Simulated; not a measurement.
# CuRb, r2SCANh: a self-consistent calculation at fixed positions

Program: an electronic-structure code (development build), plane waves with its own PAW datasets. The cell is a known structure type with other elements put in, then strained and with its atoms displaced. It was generated, and needn't be a real material.

## Input

Lengths are in Å, energies in eV and positions fractional. Keys for the starting density, mixing and convergence are left out.

```yaml
crystal:
  lattice:
    - [3.881043, -0.030475, -0.010239]
    - [-0.030475, 4.155932, 0.103054]
    - [-0.010239, 0.103054, 4.046916]
  atoms:
    - { symbol: Cu, position: [0.979269, 0.004051, 0.991788] }
    - { symbol: Rb, position: [0.525652, 0.531577, 0.525064] }
kpoints:
  mp_grid: { grid: [3, 3, 3], shift: [0, 0, 0] }
magnetization:
  spin_polarized: false
scf:
  occupations: { method: fermi_dirac }
hamiltonian:
  pseudopotentials: { kind: paw }
  xc: r2scanh
basis:
  ecutwfc: 500
```

## Result

The hybrid ran on the mesh above. Its free energy and density were then corrected to a 5×4×5 mesh, by adding the change that an r2SCAN run showed between the two meshes.

- Free energy: -9907.0689 eV per cell, -4953.5345 eV per atom (its zero depends on the PAW datasets)
- Valence electrons: 28
- k-points at the start of the run: 14
- Spin: not polarised

Electrons near each atom are the smooth valence density's integral over a sphere (radii in Å: Cu 1.40, Rb 1.40). The spheres may overlap, only waves up to 11 Å⁻¹ are summed, and the values aren't ionic charges.

| Atom | Electrons |
|---|---|
| Cu 1 | 18.19 |
| Rb 2 | 7.48 |

Long-wave Fourier components of the smooth valence density, as its integral over the cell times exp(-iG·r), in electrons:

| h k l | d, Å | Re | Im |
|---|---|---|---|
| 0 1 0 | 4.152 | 10.9 | 0.71 |
| 0 0 1 | 4.043 | 10.8 | 1.72 |
| 1 0 0 | 3.881 | 10.7 | 2.97 |
| 0 1 1 | 2.972 | 18.4 | -1.04 |
| 1 -1 0 | 2.856 | 18.0 | 2.36 |
| 0 1 -1 | 2.826 | 18.0 | -1.25 |
| 1 1 0 | 2.814 | 17.7 | 0.15 |
| 1 0 -1 | 2.806 | 18.0 | 1.10 |
| 1 0 1 | 2.793 | 17.5 | 1.38 |
| 1 -1 -1 | 2.376 | 10.0 | 0.78 |
| 1 1 1 | 2.344 | 10.2 | 3.39 |
| 1 -1 1 | 2.292 | 9.71 | 2.92 |
| 1 1 -1 | 2.277 | 9.98 | 1.20 |
| 0 2 0 | 2.076 | 13.7 | -1.39 |

This state isn't known to be the ground state.
